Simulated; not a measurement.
# S2Dy2F2, PBE with spin-orbit coupling: a self-consistent calculation at fixed positions

Program: an electronic-structure code (development build), plane waves with its own PAW datasets. The cell is a known structure type with other elements put in, at an estimated volume. It was generated, and needn't be a real material.

## Input

Lengths are in Å, energies in eV and positions fractional. Keys for the starting density, mixing and convergence are left out.

```yaml
crystal:
  lattice:
    - [3.934739, 0.0, 0.0]
    - [0.0, 3.934739, 0.0]
    - [0.0, 0.0, 6.846188]
  atoms:
    - { symbol: S, position: [0.25, 0.25, 0.6493] }
    - { symbol: S, position: [0.75, 0.75, 0.3507] }
    - { symbol: Dy, position: [0.25, 0.25, 0.22921], spin: 5, spin_axis: [0.0, 0.0, 1.0] }
    - { symbol: Dy, position: [0.75, 0.75, 0.77079], spin: -5, spin_axis: [0.0, 0.0, 1.0] }
    - { symbol: F, position: [0.75, 0.25, 0.0] }
    - { symbol: F, position: [0.25, 0.75, 0.0] }
kpoints:
  mp_grid: { grid: [5, 5, 3], shift: [0.0, 0.0, 0.5] }
magnetization:
  noncollinear: true
  spin_orbit: true
scf:
  occupations: { method: cold, width: 0.0508 }
hamiltonian:
  pseudopotentials: { kind: paw_fr }
  xc: pbe
basis:
  ecutwfc: 420
```

## Result

- Free energy: -24667.1914 eV per cell, -4111.1986 eV per atom (its zero depends on the PAW datasets)
- Energy extrapolated to zero smearing: -24667.1914 eV per cell
- Valence electrons: 66
- k-points at the start of the run: 13
- Spin: spinor wavefunctions
- Total spin moment of the cell: about (0.0, 0.0, 0.0) μB

Electrons near each atom are the smooth valence density's integral over a sphere (radii in Å: S 1.32, Dy 1.40, F 0.96). The spheres may overlap, only waves up to 11 Å⁻¹ are summed, and the values aren't ionic charges. The spin moments are the program's own, under a smooth weight round each atom that overlaps its neighbours', so an atom can show some of a neighbour's spin and they needn't add up to the total.

| Atom | Electrons | Spin moment (x, y, z), μB |
|---|---|---|
| S 1 | 5.36 | 0.00, 0.00, -0.04 |
| S 2 | 5.36 | 0.00, 0.00, 0.04 |
| Dy 3 | 17.59 | 0.00, 0.00, 4.57 |
| Dy 4 | 17.59 | 0.00, 0.00, -4.57 |
| F 5 | 6.71 | 0.00, 0.00, 0.00 |
| F 6 | 6.71 | 0.00, 0.00, 0.00 |

Long-wave Fourier components of the smooth valence density, as its integral over the cell times exp(-iG·r), in electrons:

| h k l | d, Å | Re | Im |
|---|---|---|---|
| 0 0 1 | 6.846 | 11.8 | 0.00 |
| 0 0 2 | 3.423 | -16.7 | 0.00 |
| 0 1 1 | 3.411 | -21.7 | 0.00 |
| 0 1 -1 | 3.411 | 21.7 | 0.00 |
| 1 0 1 | 3.411 | -21.7 | 0.00 |
| 1 0 -1 | 3.411 | 21.7 | 0.00 |
| 1 1 0 | 2.782 | -17.8 | 0.00 |
| 1 -1 0 | 2.782 | 17.8 | 0.00 |
| 0 1 2 | 2.583 | -9.45 | 0.00 |
| 0 1 -2 | 2.583 | 9.45 | 0.00 |
| 1 0 2 | 2.583 | -9.45 | 0.00 |
| 1 0 -2 | 2.583 | 9.45 | 0.00 |
| 1 1 1 | 2.578 | 9.43 | 0.00 |
| 1 1 -1 | 2.578 | 9.43 | 0.00 |

This state isn't known to be the ground state. An open f shell has many self-consistent states, and a run often ends in a higher one.
